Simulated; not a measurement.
# B6Si, PBEsol: a self-consistent calculation at fixed positions

Program: an electronic-structure code (development build), plane waves with its own PAW datasets. The cell matches entry 1511645 of the Crystallography Open Database, at 1.038 times its volume per atom.

## Input

Lengths are in Å, energies in eV and positions fractional. Keys for the starting density, mixing and convergence are left out.

```yaml
crystal:
  lattice:
    - [4.181251, 0.0, 0.0]
    - [0.0, 4.181251, 0.0]
    - [0.0, 0.0, 4.181251]
  atoms:
    - { symbol: B, position: [0.21, 0.5, 0.5] }
    - { symbol: B, position: [0.5, 0.21, 0.5] }
    - { symbol: B, position: [0.79, 0.5, 0.5] }
    - { symbol: B, position: [0.5, 0.79, 0.5] }
    - { symbol: B, position: [0.5, 0.5, 0.21] }
    - { symbol: B, position: [0.5, 0.5, 0.79] }
    - { symbol: Si, position: [0.0, 0.0, 0.0] }
kpoints:
  mp_grid: { grid: [4, 4, 4], shift: [0.5, 0.5, 0.5] }
magnetization:
  spin_polarized: false
scf:
  occupations: { method: gaussian, width: 0.0326 }
  lower_state_search: "off"
hamiltonian:
  pseudopotentials: { kind: paw }
  xc: pbesol
basis:
  ecutwfc: 420
```

## Result

- Free energy: -1533.9018 eV per cell, -219.1288 eV per atom (its zero depends on the PAW datasets)
- Energy extrapolated to zero smearing: -1533.9018 eV per cell
- Valence electrons: 22
- k-points at the start of the run: 4
- Spin: not polarised

Electrons near each atom are the smooth valence density's integral over a sphere (radii in Å: B 1.15, Si 1.40). The spheres may overlap, only waves up to 11 Å⁻¹ are summed, and the values aren't ionic charges.

| Atom | Electrons |
|---|---|
| B 1 | 3.55 |
| B 2 | 3.55 |
| B 3 | 3.55 |
| B 4 | 3.55 |
| B 5 | 3.55 |
| B 6 | 3.55 |
| Si 7 | 2.40 |

Long-wave Fourier components of the smooth valence density, as its integral over the cell times exp(-iG·r), in electrons:

| h k l | d, Å | Re | Im |
|---|---|---|---|
| 0 0 1 | 4.181 | -5.36 | 0.00 |
| 0 1 0 | 4.181 | -5.36 | 0.00 |
| 1 0 0 | 4.181 | -5.36 | 0.00 |
| 0 1 1 | 2.957 | 2.23 | 0.00 |
| 0 1 -1 | 2.957 | 2.23 | 0.00 |
| 1 0 1 | 2.957 | 2.23 | 0.00 |
| 1 0 -1 | 2.957 | 2.23 | 0.00 |
| 1 1 0 | 2.957 | 2.23 | 0.00 |
| 1 -1 0 | 2.957 | 2.23 | 0.00 |
| 1 1 1 | 2.414 | 1.74 | 0.00 |
| 1 1 -1 | 2.414 | 1.74 | 0.00 |
| 1 -1 1 | 2.414 | 1.74 | 0.00 |
| 1 -1 -1 | 2.414 | 1.74 | 0.00 |
| 0 0 2 | 2.091 | 1.55 | 0.00 |

This state isn't known to be the ground state.
